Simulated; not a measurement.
# Ca4S4, a composed functional: a self-consistent calculation at fixed positions

Program: an electronic-structure code (development build), plane waves with its own PAW datasets. The cell is strained, with displaced atoms. It was generated, and needn't be a real material.

## Input

Lengths are in Å, energies in eV and positions fractional. Keys for the starting density, mixing and convergence are left out.

```yaml
crystal:
  lattice:
    - [-2.820401, 2.840151, 5.864733]
    - [2.870752, -2.857518, 5.898591]
    - [2.860797, 2.864055, 0.008246]
  atoms:
    - { symbol: Ca, position: [0.993666, 0.017632, 0.046011] }
    - { symbol: Ca, position: [0.967973, 0.481553, 0.572231] }
    - { symbol: Ca, position: [0.474542, 0.988495, 0.483754] }
    - { symbol: Ca, position: [0.520419, 0.480468, 0.993527] }
    - { symbol: S, position: [0.266998, 0.263796, 0.030449] }
    - { symbol: S, position: [0.264686, 0.753061, 0.523746] }
    - { symbol: S, position: [0.768613, 0.23798, 0.514915] }
    - { symbol: S, position: [0.70904, 0.788255, 0.997937] }
kpoints:
  mp_grid: { grid: [3, 3, 5], shift: [0.5, 0.0, 0.5] }
magnetization:
  spin_polarized: false
scf:
  occupations: { method: gaussian, width: 0.0154 }
  lower_state_search: "off"
hamiltonian:
  pseudopotentials: { kind: paw }
  xc:
    exchange: { pbe: { weight: 1.0, kappa: 1.285, mu: 0.2118 } }
    correlation: lda
basis:
  ecutwfc: 420
```

## Result

- Free energy: -11053.1204 eV per cell, -1381.6400 eV per atom (its zero depends on the PAW datasets)
- Energy extrapolated to zero smearing: -11053.1204 eV per cell
- Valence electrons: 64
- k-points at the start of the run: 23
- Spin: not polarised

Electrons near each atom are the smooth valence density's integral over a sphere (radii in Å: Ca 1.40, S 1.32). The spheres may overlap, only waves up to 11 Å⁻¹ are summed, and the values aren't ionic charges.

| Atom | Electrons |
|---|---|
| Ca 1 | 8.44 |
| Ca 2 | 8.42 |
| Ca 3 | 8.56 |
| Ca 4 | 8.44 |
| S 5 | 5.45 |
| S 6 | 5.43 |
| S 7 | 5.53 |
| S 8 | 5.46 |

Long-wave Fourier components of the smooth valence density, as its integral over the cell times exp(-iG·r), in electrons:

| h k l | d, Å | Re | Im |
|---|---|---|---|
| 0 1 0 | 6.671 | 1.39 | -2.37 |
| 1 0 0 | 6.619 | -1.83 | 1.52 |
| 1 1 0 | 5.881 | 0.62 | -4.96 |
| 0 0 1 | 4.048 | 0.41 | 0.90 |
| 1 -1 0 | 4.027 | -0.66 | 1.08 |
| 1 2 0 | 3.537 | 0.37 | -1.25 |
| 2 1 0 | 3.514 | 2.31 | -0.03 |
| 0 1 1 | 3.463 | -1.41 | -6.52 |
| 0 1 -1 | 3.459 | -0.02 | 4.08 |
| 1 0 1 | 3.458 | -2.00 | 2.19 |
| 1 0 -1 | 3.449 | 0.26 | -0.48 |
| 1 1 1 | 3.341 | 11.0 | 1.70 |
| 0 2 0 | 3.335 | 11.3 | 4.19 |
| 1 1 -1 | 3.328 | 9.46 | 5.84 |

This state isn't known to be the ground state.
